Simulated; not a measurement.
# NaPt3, LDA with spin-orbit coupling: a self-consistent calculation at fixed positions

Program: an electronic-structure code (development build), plane waves with its own PAW datasets. The cell is a known structure type with other elements put in, then strained and with its atoms displaced. It was generated, and needn't be a real material.

## Input

Lengths are in Å, energies in eV and positions fractional. Keys for the starting density, mixing and convergence are left out.

```yaml
crystal:
  lattice:
    - [4.061341, 0.019479, -0.093741]
    - [0.019479, 4.03535, 0.004008]
    - [-0.093741, 0.004008, 4.05131]
  atoms:
    - { symbol: Na, position: [0.036935, 0.010489, 0.008302] }
    - { symbol: Pt, position: [0.00422, 0.533011, 0.50625] }
    - { symbol: Pt, position: [0.487707, 0.991104, 0.506081] }
    - { symbol: Pt, position: [0.507723, 0.503516, 0.994849] }
kpoints:
  mp_grid: { grid: [5, 5, 5], shift: [0.0, 0.0, 0.0] }
magnetization:
  noncollinear: true
  spin_orbit: true
scf:
  occupations: { method: gaussian, width: 0.0243 }
hamiltonian:
  pseudopotentials: { kind: paw_fr }
  xc: lda
basis:
  ecutwfc: 420
```

## Result

- Free energy: -38300.9826 eV per cell, -9575.2457 eV per atom (its zero depends on the PAW datasets)
- Energy extrapolated to zero smearing: -38300.9820 eV per cell
- Valence electrons: 63
- k-points at the start of the run: 63
- Spin: spinor wavefunctions, with every site's spin moment under 0.01 μB

Electrons near each atom are the smooth valence density's integral over a sphere (radii in Å: Na 1.40, Pt 1.40). The spheres may overlap, only waves up to 11 Å⁻¹ are summed, and the values aren't ionic charges.

| Atom | Electrons |
|---|---|
| Na 1 | 8.76 |
| Pt 2 | 16.85 |
| Pt 3 | 16.86 |
| Pt 4 | 16.84 |

Long-wave Fourier components of the smooth valence density, as its integral over the cell times exp(-iG·r), in electrons:

| h k l | d, Å | Re | Im |
|---|---|---|---|
| 1 0 0 | 4.058 | -6.13 | -2.47 |
| 0 0 1 | 4.048 | -5.96 | 1.09 |
| 0 1 0 | 4.035 | -5.70 | 3.33 |
| 1 0 -1 | 2.934 | -4.12 | 0.76 |
| 1 1 0 | 2.875 | -3.78 | -1.63 |
| 0 1 1 | 2.861 | -4.15 | -3.59 |
| 0 1 -1 | 2.855 | -3.87 | -2.22 |
| 1 -1 0 | 2.848 | -3.69 | -3.41 |
| 1 0 1 | 2.802 | -3.90 | -0.59 |
| 1 1 -1 | 2.379 | 30.3 | -2.48 |
| 1 -1 -1 | 2.367 | 30.3 | 1.14 |
| 1 1 1 | 2.311 | 29.0 | -3.70 |
| 1 -1 1 | 2.293 | 29.2 | -0.22 |
| 2 0 0 | 2.029 | 24.2 | -2.37 |

This state isn't known to be the ground state.
